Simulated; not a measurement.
# Ru4B6, PBE: a self-consistent calculation at fixed positions

Program: an electronic-structure code (development build), plane waves with its own PAW datasets. The cell is strained, with displaced atoms. It was generated, and needn't be a real material.

## Input

Lengths are in Å, energies in eV and positions fractional. Keys for the starting density, mixing and convergence are left out.

```yaml
crystal:
  lattice:
    - [1.353176, 2.389721, 0.010818]
    - [-1.486266, 2.46656, 0.047259]
    - [-0.160716, 0.147881, 12.948348]
  atoms:
    - { symbol: Ru, position: [0.292104, 0.421491, 0.136016] }
    - { symbol: Ru, position: [0.699821, 0.664918, 0.632328] }
    - { symbol: Ru, position: [0.332463, 0.288293, 0.355225] }
    - { symbol: Ru, position: [0.697469, 0.612917, 0.865278] }
    - { symbol: B, position: [0.280422, 0.39383, 0.984462] }
    - { symbol: B, position: [0.703509, 0.644089, 0.47131] }
    - { symbol: B, position: [0.354069, 0.279141, 0.522014] }
    - { symbol: B, position: [0.686351, 0.675129, 0.045071] }
    - { symbol: B, position: [0.284318, 0.295964, 0.765713] }
    - { symbol: B, position: [0.681393, 0.674614, 0.240175] }
kpoints:
  mp_grid: { grid: [7, 7, 2], shift: [0.0, 0.0, 0.5] }
magnetization:
  spin_polarized: false
scf:
  occupations: { method: fermi_dirac }
  lower_state_search: "off"
hamiltonian:
  pseudopotentials: { kind: paw }
  xc: pbe
basis:
  ecutwfc: 420
```

## Result

- Free energy: -24449.9797 eV per cell, -2444.9980 eV per atom (its zero depends on the PAW datasets)
- Energy extrapolated to zero smearing: -24449.9200 eV per cell
- Valence electrons: 82
- k-points at the start of the run: 49
- Spin: not polarised

Electrons near each atom are the smooth valence density's integral over a sphere (radii in Å: Ru 1.40, B 1.15). The spheres may overlap, only waves up to 11 Å⁻¹ are summed, and the values aren't ionic charges.

| Atom | Electrons |
|---|---|
| Ru 1 | 16.51 |
| Ru 2 | 15.69 |
| Ru 3 | 15.78 |
| Ru 4 | 15.94 |
| B 5 | 3.65 |
| B 6 | 3.59 |
| B 7 | 3.63 |
| B 8 | 4.00 |
| B 9 | 3.22 |
| B 10 | 3.34 |

Long-wave Fourier components of the smooth valence density, as its integral over the cell times exp(-iG·r), in electrons:

| h k l | d, Å | Re | Im |
|---|---|---|---|
| 0 0 1 | 12.943 | 0.89 | -1.51 |
| 0 0 2 | 6.471 | -4.04 | -0.82 |
| 0 0 3 | 4.314 | -0.68 | 1.62 |
| 0 0 4 | 3.236 | -31.6 | -3.64 |
| 0 0 5 | 2.588 | -1.18 | 0.44 |
| 0 1 0 | 2.508 | -21.9 | 0.58 |
| 0 1 1 | 2.477 | -20.5 | 1.11 |
| 0 1 -1 | 2.447 | 9.94 | 1.84 |
| 1 1 0 | 2.425 | -18.8 | -0.36 |
| 1 1 1 | 2.393 | 21.1 | 0.79 |
| 1 0 0 | 2.392 | -12.2 | 0.52 |
| 1 1 -1 | 2.374 | -13.5 | 1.24 |
| 0 1 2 | 2.365 | 6.59 | 3.97 |
| 1 0 -1 | 2.356 | 19.9 | -2.20 |

This state isn't known to be the ground state.
